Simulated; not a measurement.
# K3Au3Sb2, a composed functional: a self-consistent calculation at fixed positions

Program: an electronic-structure code (development build), plane waves with its own PAW datasets. The cell is strained, with displaced atoms. It was generated, and needn't be a real material.

## Input

Lengths are in Å, energies in eV and positions fractional. Keys for the starting density, mixing and convergence are left out.

```yaml
crystal:
  lattice:
    - [6.348191, -0.001749, 0.026857]
    - [-3.17561, 5.484393, 0.016127]
    - [-3.143517, 1.868212, 7.229232]
  atoms:
    - { symbol: K, position: [0.462013, 0.489687, 0.490544] }
    - { symbol: Au, position: [0.416467, 0.999041, 0.959481] }
    - { symbol: Au, position: [0.989917, 0.495418, 0.984979] }
    - { symbol: Au, position: [0.548579, 0.539769, 0.01754] }
    - { symbol: Sb, position: [0.192793, 0.752051, 0.729753] }
    - { symbol: Sb, position: [0.732831, 0.240382, 0.270696] }
    - { symbol: K, position: [0.089372, 0.929281, 0.28764] }
    - { symbol: K, position: [0.932202, 0.079981, 0.763191] }
kpoints:
  mp_grid: { grid: [4, 4, 3], shift: [0.5, 0.0, 0.5] }
magnetization:
  spin_polarized: false
scf:
  occupations: { method: fermi_dirac, width: 0.1156 }
  lower_state_search: "off"
hamiltonian:
  pseudopotentials: { kind: paw }
  xc: { exchange: r2scan, correlation: pbesol }
basis:
  ecutwfc: 500
```

## Result

- Free energy: -57189.6867 eV per cell, -7148.7108 eV per atom (its zero depends on the PAW datasets)
- Energy extrapolated to zero smearing: -57189.6863 eV per cell
- Valence electrons: 114
- k-points at the start of the run: 24
- Spin: not polarised

Electrons near each atom are the smooth valence density's integral over a sphere (radii in Å: K 1.40, Au 1.40, Sb 1.40). The spheres may overlap, only waves up to 11 Å⁻¹ are summed, and the values aren't ionic charges.

| Atom | Electrons |
|---|---|
| K 1 | 7.80 |
| Au 2 | 17.91 |
| Au 3 | 17.95 |
| Au 4 | 17.83 |
| Sb 5 | 13.42 |
| Sb 6 | 13.19 |
| K 7 | 7.85 |
| K 8 | 7.86 |

Long-wave Fourier components of the smooth valence density, as its integral over the cell times exp(-iG·r), in electrons:

| h k l | d, Å | Re | Im |
|---|---|---|---|
| 0 0 1 | 7.232 | 39.0 | 3.83 |
| 1 0 0 | 5.341 | -4.61 | -4.01 |
| 1 -1 -1 | 5.325 | -12.5 | -2.03 |
| 0 1 0 | 5.303 | -9.12 | 2.80 |
| 0 1 1 | 4.915 | -27.2 | 7.00 |
| 1 -1 0 | 4.906 | -22.5 | -13.3 |
| 1 0 -1 | 4.875 | -26.1 | -5.53 |
| 1 0 1 | 3.884 | 10.6 | 6.03 |
| 1 -1 -2 | 3.857 | 4.66 | 6.86 |
| 0 1 -1 | 3.836 | 6.40 | -0.85 |
| 0 0 2 | 3.616 | 13.2 | 10.6 |
| 0 1 2 | 3.421 | -24.0 | 12.3 |
| 1 -1 1 | 3.409 | -18.5 | -11.1 |
| 1 0 -2 | 3.384 | -25.9 | -3.41 |

This state isn't known to be the ground state.
